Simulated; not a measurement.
# Nb4P4, r2SCAN: a self-consistent calculation at fixed positions

Program: an electronic-structure code (development build), plane waves with its own PAW datasets. The cell is disordered. It was generated, and needn't be a real material.

## Input

Lengths are in Å, energies in eV and positions fractional. Keys for the starting density, mixing and convergence are left out.

```yaml
crystal:
  lattice:
    - [5.187031, -1.143275, -0.538835]
    - [-1.103485, 5.688469, -0.232721]
    - [-0.181714, 0.762731, 5.095358]
  atoms:
    - { symbol: Nb, position: [0.819858, 0.380128, 0.065718] }
    - { symbol: Nb, position: [0.052179, 0.628969, 0.575748] }
    - { symbol: Nb, position: [0.631488, 0.995992, 0.664853] }
    - { symbol: Nb, position: [0.225415, 0.232899, 0.867378] }
    - { symbol: P, position: [0.89141, 0.976528, 0.283892] }
    - { symbol: P, position: [0.225353, 0.817317, 0.123351] }
    - { symbol: P, position: [0.542072, 0.665321, 0.064183] }
    - { symbol: P, position: [0.472576, 0.335351, 0.390922] }
kpoints:
  mp_grid: { grid: [4, 4, 4], shift: [0.5, 0.0, 0.0] }
magnetization:
  spin_polarized: false
scf:
  occupations: { method: fermi_dirac, width: 0.0463 }
  lower_state_search: "off"
hamiltonian:
  pseudopotentials: { kind: paw }
  xc: r2scan
basis:
  ecutwfc: 500
```

## Result

- Free energy: -21290.1922 eV per cell, -2661.2740 eV per atom (its zero depends on the PAW datasets)
- Energy extrapolated to zero smearing: -21290.1696 eV per cell
- Valence electrons: 72
- k-points at the start of the run: 32
- Spin: not polarised

Electrons near each atom are the smooth valence density's integral over a sphere (radii in Å: Nb 1.40, P 1.39). The spheres may overlap, only waves up to 11 Å⁻¹ are summed, and the values aren't ionic charges.

| Atom | Electrons |
|---|---|
| Nb 1 | 11.39 |
| Nb 2 | 11.18 |
| Nb 3 | 11.23 |
| Nb 4 | 11.26 |
| P 5 | 4.72 |
| P 6 | 4.74 |
| P 7 | 5.01 |
| P 8 | 4.60 |

Long-wave Fourier components of the smooth valence density, as its integral over the cell times exp(-iG·r), in electrons:

| h k l | d, Å | Re | Im |
|---|---|---|---|
| 0 1 0 | 5.330 | -1.88 | -5.84 |
| 0 0 1 | 5.077 | 4.23 | 7.32 |
| 1 0 0 | 4.870 | 4.95 | 2.37 |
| 1 -1 0 | 4.560 | -9.74 | -0.66 |
| 0 1 1 | 3.776 | -1.68 | -5.18 |
| 1 0 -1 | 3.775 | -5.34 | 0.80 |
| 1 -1 -1 | 3.720 | 11.6 | 0.84 |
| 0 1 -1 | 3.584 | -6.31 | -16.2 |
| 1 0 1 | 3.302 | 3.98 | -1.67 |
| 1 -1 1 | 3.139 | 0.87 | -1.42 |
| 1 1 0 | 3.062 | -8.00 | 3.66 |
| 1 -2 0 | 2.835 | 4.95 | 16.2 |
| 1 1 -1 | 2.687 | 8.82 | -3.90 |
| 0 2 0 | 2.665 | -0.70 | 0.38 |

This state isn't known to be the ground state.
